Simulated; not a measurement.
# Si2DyAl2, r2SCAN: a self-consistent calculation at fixed positions

Program: an electronic-structure code (development build), plane waves with its own PAW datasets. The cell matches entry 1521450 of the Crystallography Open Database, at 1.008 times its volume per atom.

## Input

Lengths are in Å, energies in eV and positions fractional. Keys for the starting density, mixing and convergence are left out.

```yaml
crystal:
  lattice:
    - [4.196557, 0.0, 0.0]
    - [-2.098278, 3.634328, 0.0]
    - [0.0, 0.0, 6.58714]
  atoms:
    - { symbol: Si, position: [0.3333, 0.6667, 0.2585] }
    - { symbol: Si, position: [0.6667, 0.3333, 0.7415] }
    - { symbol: Dy, position: [0.0, 0.0, 0.0] }
    - { symbol: Al, position: [0.3333, 0.6667, 0.6459] }
    - { symbol: Al, position: [0.6667, 0.3333, 0.3541] }
kpoints:
  mp_grid: { grid: [5, 5, 3], shift: [0.0, 0.0, 0.5] }
magnetization:
  spin_polarized: false
scf:
  occupations: { method: methfessel_paxton, width: 0.011 }
hamiltonian:
  pseudopotentials: { kind: paw }
  xc: r2scan
basis:
  ecutwfc: 500
```

## Result

- Free energy: -12974.3679 eV per cell, -2594.8736 eV per atom (its zero depends on the PAW datasets)
- Energy extrapolated to zero smearing: -12974.3679 eV per cell
- Valence electrons: 34
- k-points at the start of the run: 24
- Spin: not polarised

Electrons near each atom are the smooth valence density's integral over a sphere (radii in Å: Si 1.40, Dy 1.40, Al 1.40). The spheres may overlap, only waves up to 11 Å⁻¹ are summed, and the values aren't ionic charges.

| Atom | Electrons |
|---|---|
| Si 1 | 3.55 |
| Si 2 | 3.55 |
| Dy 3 | 17.87 |
| Al 4 | 2.17 |
| Al 5 | 2.17 |

Long-wave Fourier components of the smooth valence density, as its integral over the cell times exp(-iG·r), in electrons:

| h k l | d, Å | Re | Im |
|---|---|---|---|
| 0 0 1 | 6.587 | 14.8 | 0.00 |
| 0 1 0 | 3.634 | 11.5 | 0.00 |
| 1 0 0 | 3.634 | 11.5 | 0.00 |
| 1 -1 0 | 3.634 | 11.5 | 0.00 |
| 0 0 2 | 3.294 | 10.2 | 0.00 |
| 0 1 1 | 3.182 | 15.0 | 0.00 |
| 0 1 -1 | 3.182 | 12.1 | 0.00 |
| 1 0 1 | 3.182 | 12.1 | 0.00 |
| 1 0 -1 | 3.182 | 15.0 | 0.00 |
| 1 -1 1 | 3.182 | 15.0 | 0.00 |
| 1 -1 -1 | 3.182 | 12.1 | 0.00 |
| 0 1 2 | 2.441 | 11.2 | 0.00 |
| 0 1 -2 | 2.441 | 11.2 | 0.00 |
| 1 0 2 | 2.441 | 11.2 | 0.00 |

This state isn't known to be the ground state.
